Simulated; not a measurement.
# Au2Tm4Ga6, PBE: a self-consistent calculation at fixed positions

Program: an electronic-structure code (development build), plane waves with its own PAW datasets. The cell is a known structure type with other elements put in, at an estimated volume. It was generated, and needn't be a real material.

## Input

Lengths are in Å, energies in eV and positions fractional. Keys for the starting density, mixing and convergence are left out.

```yaml
crystal:
  lattice:
    - [5.440465, 0.0, 0.0]
    - [-2.720232, 4.711585, 0.0]
    - [0.0, 0.0, 8.326781]
  atoms:
    - { symbol: Au, position: [0.0, 0.0, 0.0] }
    - { symbol: Au, position: [0.0, 0.0, 0.5] }
    - { symbol: Tm, position: [0.66667, 0.33333, 0.55235] }
    - { symbol: Tm, position: [0.33334, 0.66667, 0.05235] }
    - { symbol: Tm, position: [0.66667, 0.33333, 0.94765] }
    - { symbol: Tm, position: [0.33333, 0.66666, 0.44765] }
    - { symbol: Ga, position: [0.3178, 0.1589, 0.25] }
    - { symbol: Ga, position: [0.1589, 0.3178, 0.75] }
    - { symbol: Ga, position: [0.8411, 0.1589, 0.25] }
    - { symbol: Ga, position: [0.6822, 0.8411, 0.75] }
    - { symbol: Ga, position: [0.8411, 0.6822, 0.25] }
    - { symbol: Ga, position: [0.1589, 0.8411, 0.75] }
kpoints:
  mp_grid: { grid: [4, 4, 2], shift: [0.0, 0.0, 0.5] }
magnetization:
  spin_polarized: false
scf:
  occupations: { method: fermi_dirac }
  lower_state_search: "off"
hamiltonian:
  pseudopotentials: { kind: paw }
  xc: pbe
basis:
  ecutwfc: 420
```

## Result

- Free energy: -100647.9262 eV per cell, -8387.3272 eV per atom (its zero depends on the PAW datasets)
- Energy extrapolated to zero smearing: -100647.2423 eV per cell
- Valence electrons: 208
- k-points at the start of the run: 4
- Spin: not polarised

Electrons near each atom are the smooth valence density's integral over a sphere (radii in Å: Au 1.40, Tm 1.40, Ga 1.40). The spheres may overlap, only waves up to 11 Å⁻¹ are summed, and the values aren't ionic charges.

| Atom | Electrons |
|---|---|
| Au 1 | 18.24 |
| Au 2 | 18.24 |
| Tm 3 | 21.07 |
| Tm 4 | 21.07 |
| Tm 5 | 21.07 |
| Tm 6 | 21.07 |
| Ga 7 | 12.43 |
| Ga 8 | 12.43 |
| Ga 9 | 12.43 |
| Ga 10 | 12.43 |
| Ga 11 | 12.43 |
| Ga 12 | 12.43 |

Long-wave Fourier components of the smooth valence density, as its integral over the cell times exp(-iG·r), in electrons:

| h k l | d, Å | Re | Im |
|---|---|---|---|
| 1 0 0 | 4.712 | 7.09 | 0.00 |
| 0 1 0 | 4.712 | 7.09 | 0.00 |
| 1 -1 0 | 4.712 | 7.09 | 0.00 |
| 0 0 2 | 4.163 | 24.1 | 0.00 |
| 0 1 1 | 4.101 | 4.29 | 0.00 |
| 0 1 -1 | 4.101 | -4.29 | 0.00 |
| 1 0 1 | 4.101 | -4.29 | 0.00 |
| 1 0 -1 | 4.101 | 4.29 | 0.00 |
| 1 -1 1 | 4.101 | 4.29 | 0.00 |
| 1 -1 -1 | 4.101 | -4.29 | 0.00 |
| 0 1 2 | 3.120 | -13.7 | 0.00 |
| 0 1 -2 | 3.120 | -13.7 | 0.00 |
| 1 0 2 | 3.120 | -13.7 | 0.00 |
| 1 0 -2 | 3.120 | -13.7 | 0.00 |

This state isn't known to be the ground state.
